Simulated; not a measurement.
# GdAu2, PBE: a self-consistent calculation at fixed positions

Program: an electronic-structure code (development build), plane waves with its own PAW datasets. The cell is a known structure type with other elements put in, then strained and with its atoms displaced. It was generated, and needn't be a real material.

## Input

Lengths are in Å, energies in eV and positions fractional. Keys for the starting density, mixing and convergence are left out.

```yaml
crystal:
  lattice:
    - [-0.035167, 3.708518, -0.000479]
    - [3.656563, -0.035167, 0.064852]
    - [1.731276, 1.837262, -4.529125]
  atoms:
    - { symbol: Gd, position: [0.007707, 0.969449, 0.987729] }
    - { symbol: Au, position: [0.279547, 0.415053, 0.35904] }
    - { symbol: Au, position: [0.602266, 0.643552, 0.694788] }
kpoints:
  mp_grid: { grid: [5, 5, 4], shift: [0.0, 0.5, 0.0] }
magnetization:
  spin_polarized: false
scf:
  occupations: { method: fermi_dirac }
  lower_state_search: "off"
hamiltonian:
  pseudopotentials: { kind: paw }
  xc: pbe
basis:
  ecutwfc: 420
```

## Result

- Free energy: -35625.5931 eV per cell, -11875.1977 eV per atom (its zero depends on the PAW datasets)
- Energy extrapolated to zero smearing: -35625.1597 eV per cell
- Valence electrons: 56
- k-points at the start of the run: 51
- Spin: not polarised

Electrons near each atom are the smooth valence density's integral over a sphere (radii in Å: Gd 1.40, Au 1.40). The spheres may overlap, only waves up to 11 Å⁻¹ are summed, and the values aren't ionic charges.

| Atom | Electrons |
|---|---|
| Gd 1 | 16.00 |
| Au 2 | 17.93 |
| Au 3 | 17.97 |

Long-wave Fourier components of the smooth valence density, as the integral over the cell of the density times exp(-iG·r), in electrons:

| h k l | d, Å | Re | Im |
|---|---|---|---|
| 0 0 1 | 4.559 | -1.05 | 3.59 |
| 1 0 0 | 3.435 | -1.19 | -5.61 |
| 1 0 1 | 3.435 | -0.53 | -2.17 |
| 0 1 0 | 3.434 | -7.85 | 5.85 |
| 0 1 1 | 3.352 | 6.24 | 4.87 |
| 1 -1 0 | 2.628 | 25.7 | 8.15 |
| 1 1 1 | 2.578 | 27.7 | 2.34 |
| 0 1 -1 | 2.378 | 25.4 | 0.71 |
| 1 0 -1 | 2.351 | 23.5 | 8.20 |
| 1 0 2 | 2.350 | 26.1 | 1.45 |
| 1 -1 1 | 2.302 | 4.46 | -2.74 |
| 0 1 2 | 2.297 | 21.9 | -5.56 |
| 0 0 2 | 2.280 | -0.59 | 4.23 |
| 1 1 0 | 2.269 | 5.18 | 0.63 |

This state isn't known to be the ground state. Spin polarisation was switched off, and a magnetic state may lie much lower.
